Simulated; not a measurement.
# Zn2Fe4F8, a composed functional: a self-consistent calculation at fixed positions

Program: an electronic-structure code (development build), plane waves with its own PAW datasets. The cell is a known structure type with other elements put in, then strained and with its atoms displaced. It was generated, and needn't be a real material.

## Input

Lengths are in Å, energies in eV and positions fractional. Keys for the starting density, mixing and convergence are left out.

```yaml
crystal:
  lattice:
    - [0.180598, 4.335149, 4.271868]
    - [4.527769, -0.090349, 4.542815]
    - [4.47624, 4.554566, -0.03882]
  atoms:
    - { symbol: Zn, position: [0.993473, 0.001714, 0.002411] }
    - { symbol: Zn, position: [0.239228, 0.25754, 0.252798] }
    - { symbol: Fe, position: [0.624703, 0.62352, 0.62111] }
    - { symbol: Fe, position: [0.124771, 0.62055, 0.625595] }
    - { symbol: Fe, position: [0.619769, 0.635716, 0.115846] }
    - { symbol: Fe, position: [0.622289, 0.127503, 0.629614] }
    - { symbol: F, position: [0.378189, 0.378248, 0.375686] }
    - { symbol: F, position: [0.369497, 0.879365, 0.874635] }
    - { symbol: F, position: [0.370958, 0.376146, 0.871203] }
    - { symbol: F, position: [0.870545, 0.375369, 0.872287] }
    - { symbol: F, position: [0.881076, 0.368299, 0.371365] }
    - { symbol: F, position: [0.877283, 0.876726, 0.878407] }
    - { symbol: F, position: [0.371302, 0.874807, 0.381627] }
    - { symbol: F, position: [0.878559, 0.874377, 0.367574] }
kpoints:
  mp_grid: { grid: [4, 4, 4], shift: [0.5, 0.0, 0.0] }
magnetization:
  spin_polarized: false
scf:
  occupations: { method: fermi_dirac, width: 0.0114 }
  lower_state_search: "off"
hamiltonian:
  pseudopotentials: { kind: paw }
  xc: { exchange: r2scan, correlation: pbe }
basis:
  ecutwfc: 500
```

## Result

- Free energy: -31058.6200 eV per cell, -2218.4729 eV per atom (its zero depends on the PAW datasets)
- Energy extrapolated to zero smearing: -31058.6185 eV per cell
- Valence electrons: 144
- k-points at the start of the run: 32
- Spin: not polarised

Electrons near each atom are the smooth valence density's integral over a sphere (radii in Å: Zn 1.40, Fe 1.40, F 0.96). The spheres may overlap, only waves up to 11 Å⁻¹ are summed, and the values aren't ionic charges.

| Atom | Electrons |
|---|---|
| Zn 1 | 12.01 |
| Zn 2 | 11.97 |
| Fe 3 | 15.16 |
| Fe 4 | 15.21 |
| Fe 5 | 15.16 |
| Fe 6 | 15.16 |
| F 7 | 6.74 |
| F 8 | 6.78 |
| F 9 | 6.74 |
| F 10 | 6.74 |
| F 11 | 6.81 |
| F 12 | 6.76 |
| F 13 | 6.73 |
| F 14 | 6.75 |

Long-wave Fourier components of the smooth valence density, as its integral over the cell times exp(-iG·r), in electrons:

| h k l | d, Å | Re | Im |
|---|---|---|---|
| 0 1 0 | 5.285 | -9.63 | 9.34 |
| 0 0 1 | 5.201 | -9.01 | 9.99 |
| 1 1 1 | 5.146 | -9.49 | -9.02 |
| 1 0 0 | 4.871 | -8.67 | 8.80 |
| 1 0 1 | 4.480 | -0.18 | -0.24 |
| 1 1 0 | 4.414 | 0.06 | 0.12 |
| 0 1 1 | 4.405 | 1.89 | 0.31 |
| 0 1 -1 | 3.261 | 17.6 | 1.50 |
| 1 2 1 | 3.206 | 17.3 | 0.96 |
| 1 1 2 | 3.192 | 17.4 | -2.00 |
| 1 -1 0 | 3.092 | 17.0 | 2.25 |
| 2 1 1 | 3.039 | 16.9 | 2.18 |
| 1 0 -1 | 3.037 | 16.9 | 2.59 |
| 1 0 2 | 2.758 | 21.6 | 24.5 |

This state isn't known to be the ground state.
